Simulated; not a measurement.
# Ga4Eu2, PBE: a self-consistent calculation at fixed positions

Program: an electronic-structure code (development build), plane waves with its own PAW datasets. The cell matches entry 1524859 of the Crystallography Open Database, at 1.036 times its volume per atom.

## Input

Lengths are in Å, energies in eV and positions fractional. Keys for the starting density, mixing and convergence are left out.

```yaml
crystal:
  lattice:
    - [-2.34614472, 3.8523929, 3.85542867]
    - [2.34614472, -3.8523929, 3.85542867]
    - [2.34614472, 3.8523929, -3.85542867]
  atoms:
    - { symbol: Ga, position: [0.212, 0.157, 0.055] }
    - { symbol: Ga, position: [0.602, 0.157, 0.445] }
    - { symbol: Ga, position: [0.788, 0.843, 0.945] }
    - { symbol: Ga, position: [0.398, 0.843, 0.555] }
    - { symbol: Eu, position: [0.798, 0.548, 0.25] }
    - { symbol: Eu, position: [0.202, 0.452, 0.75] }
kpoints:
  mp_grid: { grid: [4, 5, 5], shift: [0.0, 0.0, 0.5] }
magnetization:
  spin_polarized: true
scf:
  occupations: { method: fermi_dirac, width: 0.1453 }
hamiltonian:
  pseudopotentials: { kind: paw }
  xc: pbe
basis:
  ecutwfc: 420
```

## Result

- Free energy: -32668.5553 eV per cell, -5444.7592 eV per atom (its zero depends on the PAW datasets)
- Energy extrapolated to zero smearing: -32668.3665 eV per cell
- Valence electrons: 86
- k-points at the start of the run: 51
- Spin: collinear
- Total spin moment of the cell: about 14.1 μB

Electrons near each atom are the smooth valence density's integral over a sphere (radii in Å: Ga 1.40, Eu 1.40). The spheres may overlap, only waves up to 11 Å⁻¹ are summed, and the values aren't ionic charges. The spin moments are the program's own, from other spheres that don't overlap.

| Atom | Electrons | Spin moment, μB |
|---|---|---|
| Ga 1 | 12.02 | -0.01 |
| Ga 2 | 12.02 | -0.01 |
| Ga 3 | 12.02 | -0.01 |
| Ga 4 | 12.02 | -0.01 |
| Eu 5 | 14.78 | 6.77 |
| Eu 6 | 14.78 | 6.77 |

Long-wave Fourier components of the smooth valence density, as its integral over the cell times exp(-iG·r), in electrons:

| h k l | d, Å | Re | Im |
|---|---|---|---|
| 0 1 -1 | 5.450 | 4.72 | 0.00 |
| 1 0 0 | 5.450 | -4.72 | 0.00 |
| 0 1 0 | 4.008 | 0.18 | 0.00 |
| 1 0 -1 | 4.008 | 0.18 | 0.00 |
| 1 1 -1 | 3.855 | 3.23 | 0.00 |
| 1 -1 1 | 3.852 | 8.25 | 0.00 |
| 2 0 -1 | 2.778 | -21.1 | 0.00 |
| 0 2 -1 | 2.778 | 21.1 | 0.00 |
| 1 1 0 | 2.778 | -21.1 | 0.00 |
| 1 1 -2 | 2.778 | 21.1 | 0.00 |
| 2 -1 0 | 2.778 | 31.9 | 0.00 |
| 0 1 -2 | 2.778 | 31.9 | 0.00 |
| 1 0 1 | 2.778 | 31.9 | 0.00 |
| 1 -2 1 | 2.778 | 31.9 | 0.00 |

This state isn't known to be the ground state.
